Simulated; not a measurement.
# Cl8Li2Au2, PBE: a self-consistent calculation at fixed positions

Program: an electronic-structure code (development build), plane waves with its own PAW datasets. The cell is a known structure type with other elements put in, at an estimated volume. It was generated, and needn't be a real material.

## Input

Lengths are in Å, energies in eV and positions fractional. Keys for the starting density, mixing and convergence are left out.

```yaml
crystal:
  lattice:
    - [0.0, 6.654973, 0.0]
    - [6.889564, -3.327487, 0.0]
    - [2.896704, 0.0, -6.018899]
  atoms:
    - { symbol: Cl, position: [0.193, 0.216, 0.826] }
    - { symbol: Cl, position: [0.977, 0.784, 0.674] }
    - { symbol: Cl, position: [0.807, 0.784, 0.174] }
    - { symbol: Cl, position: [0.023, 0.216, 0.326] }
    - { symbol: Li, position: [0.0, 0.0, 0.75] }
    - { symbol: Li, position: [0.0, 0.0, 0.25] }
    - { symbol: Cl, position: [0.448, 0.784, 0.542] }
    - { symbol: Cl, position: [0.664, 0.216, 0.958] }
    - { symbol: Cl, position: [0.552, 0.216, 0.458] }
    - { symbol: Cl, position: [0.336, 0.784, 0.042] }
    - { symbol: Au, position: [0.5, 0.5, 0.5] }
    - { symbol: Au, position: [0.0, 0.5, 0.0] }
kpoints:
  mp_grid: { grid: [3, 3, 3], shift: [0.0, 0.5, 0.5] }
magnetization:
  spin_polarized: false
scf:
  occupations: { method: fermi_dirac }
  lower_state_search: "off"
hamiltonian:
  pseudopotentials: { kind: paw }
  xc: pbe
basis:
  ecutwfc: 420
```

## Result

- Free energy: -35349.0187 eV per cell, -2945.7516 eV per atom (its zero depends on the PAW datasets)
- Energy extrapolated to zero smearing: -35348.9613 eV per cell
- Valence electrons: 100
- k-points at the start of the run: 10
- Spin: not polarised

Electrons near each atom are the smooth valence density's integral over a sphere (radii in Å: Cl 1.28, Li 1.40, Au 1.40). The spheres may overlap, only waves up to 11 Å⁻¹ are summed, and the values aren't ionic charges.

| Atom | Electrons |
|---|---|
| Cl 1 | 6.27 |
| Cl 2 | 6.27 |
| Cl 3 | 6.27 |
| Cl 4 | 6.27 |
| Li 5 | 4.25 |
| Li 6 | 4.25 |
| Cl 7 | 6.10 |
| Cl 8 | 6.10 |
| Cl 9 | 6.10 |
| Cl 10 | 6.10 |
| Au 11 | 17.63 |
| Au 12 | 17.63 |

Long-wave Fourier components of the smooth valence density, as its integral over the cell times exp(-iG·r), in electrons:

| h k l | d, Å | Re | Im |
|---|---|---|---|
| 0 1 0 | 6.208 | -18.2 | 0.00 |
| 1 0 0 | 5.865 | 3.41 | 0.00 |
| 1 -1 0 | 5.865 | 3.41 | 0.00 |
| 1 0 1 | 4.711 | 37.7 | 0.00 |
| 1 -1 -1 | 4.711 | -37.7 | 0.00 |
| 1 0 -1 | 3.827 | 23.4 | 0.00 |
| 1 -1 1 | 3.827 | -23.4 | 0.00 |
| 1 1 1 | 3.682 | -27.9 | 0.00 |
| 1 -2 -1 | 3.682 | 27.9 | 0.00 |
| 1 1 0 | 3.514 | 4.69 | 0.00 |
| 1 -2 0 | 3.514 | 4.69 | 0.00 |
| 0 1 2 | 3.334 | -7.79 | 0.00 |
| 2 -1 0 | 3.328 | -1.54 | 0.00 |
| 0 2 0 | 3.104 | 0.88 | 0.00 |

This state isn't known to be the ground state.
